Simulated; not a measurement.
# Pb3YNGeCa3, r2SCAN: a self-consistent calculation at fixed positions

Program: an electronic-structure code (development build), plane waves with its own PAW datasets. The cell is a stack of two films. It was generated, and needn't be a real material.

## Input

Lengths are in Å, energies in eV and positions fractional. Keys for the starting density, mixing and convergence are left out.

```yaml
crystal:
  lattice:
    - [4.6569, 0.03946, 0.009874]
    - [0.03946, 4.643237, -0.101507]
    - [0.020362, -0.209339, 10.065119]
  atoms:
    - { symbol: Pb, position: [0.509591, 0.648729, 0.142503] }
    - { symbol: Pb, position: [0.501883, 0.161392, 0.378962] }
    - { symbol: Pb, position: [0.987351, 0.10917, 0.123892] }
    - { symbol: "Y", position: [0.96921, 0.66133, 0.397886] }
    - { symbol: "N", position: [0.538321, 0.664422, 0.855976] }
    - { symbol: Ge, position: [0.071839, 0.196406, 0.608533] }
    - { symbol: Ca, position: [0.605973, 0.684175, 0.633913] }
    - { symbol: Ca, position: [0.108949, 0.725036, 0.876265] }
    - { symbol: Ca, position: [0.592154, 0.22077, 0.856574] }
kpoints:
  mp_grid: { grid: [4, 4, 2], shift: [0.5, 0.5, 0.5] }
magnetization:
  spin_polarized: false
scf:
  occupations: { method: fermi_dirac }
  lower_state_search: "off"
hamiltonian:
  pseudopotentials: { kind: paw }
  xc: r2scan
basis:
  ecutwfc: 500
```

## Result

- Free energy: -49778.7715 eV per cell, -5530.9746 eV per atom (its zero depends on the PAW datasets)
- Energy extrapolated to zero smearing: -49778.7225 eV per cell
- Valence electrons: 102
- k-points at the start of the run: 16
- Spin: not polarised

Electrons near each atom are the smooth valence density's integral over a sphere (radii in Å: Pb 1.40, Y 1.40, N 1.02, Ge 1.40, Ca 1.40). The spheres may overlap, only waves up to 11 Å⁻¹ are summed, and the values aren't ionic charges.

| Atom | Electrons |
|---|---|
| Pb 1 | 12.06 |
| Pb 2 | 12.13 |
| Pb 3 | 12.13 |
| Y 4 | 8.84 |
| N 5 | 4.91 |
| Ge 6 | 12.86 |
| Ca 7 | 8.61 |
| Ca 8 | 8.79 |
| Ca 9 | 8.72 |

Long-wave Fourier components of the smooth valence density, as its integral over the cell times exp(-iG·r), in electrons:

| h k l | d, Å | Re | Im |
|---|---|---|---|
| 0 0 1 | 10.058 | -1.28 | -1.37 |
| 0 0 2 | 5.029 | -0.55 | -2.80 |
| 1 0 0 | 4.656 | -3.02 | 2.95 |
| 0 1 0 | 4.640 | 2.23 | -1.13 |
| 0 1 -1 | 4.283 | -0.49 | 12.4 |
| 1 0 1 | 4.233 | -3.12 | 2.14 |
| 1 0 -1 | 4.218 | -5.34 | -1.09 |
| 0 1 1 | 4.146 | -2.24 | 5.37 |
| 0 1 -2 | 3.485 | 5.73 | 0.45 |
| 1 0 2 | 3.425 | 6.90 | -13.8 |
| 1 0 -2 | 3.409 | 8.94 | 9.42 |
| 0 0 3 | 3.353 | -9.48 | -0.16 |
| 0 1 2 | 3.340 | -2.13 | -5.34 |
| 1 1 0 | 3.315 | 6.99 | -9.31 |

This state isn't known to be the ground state.
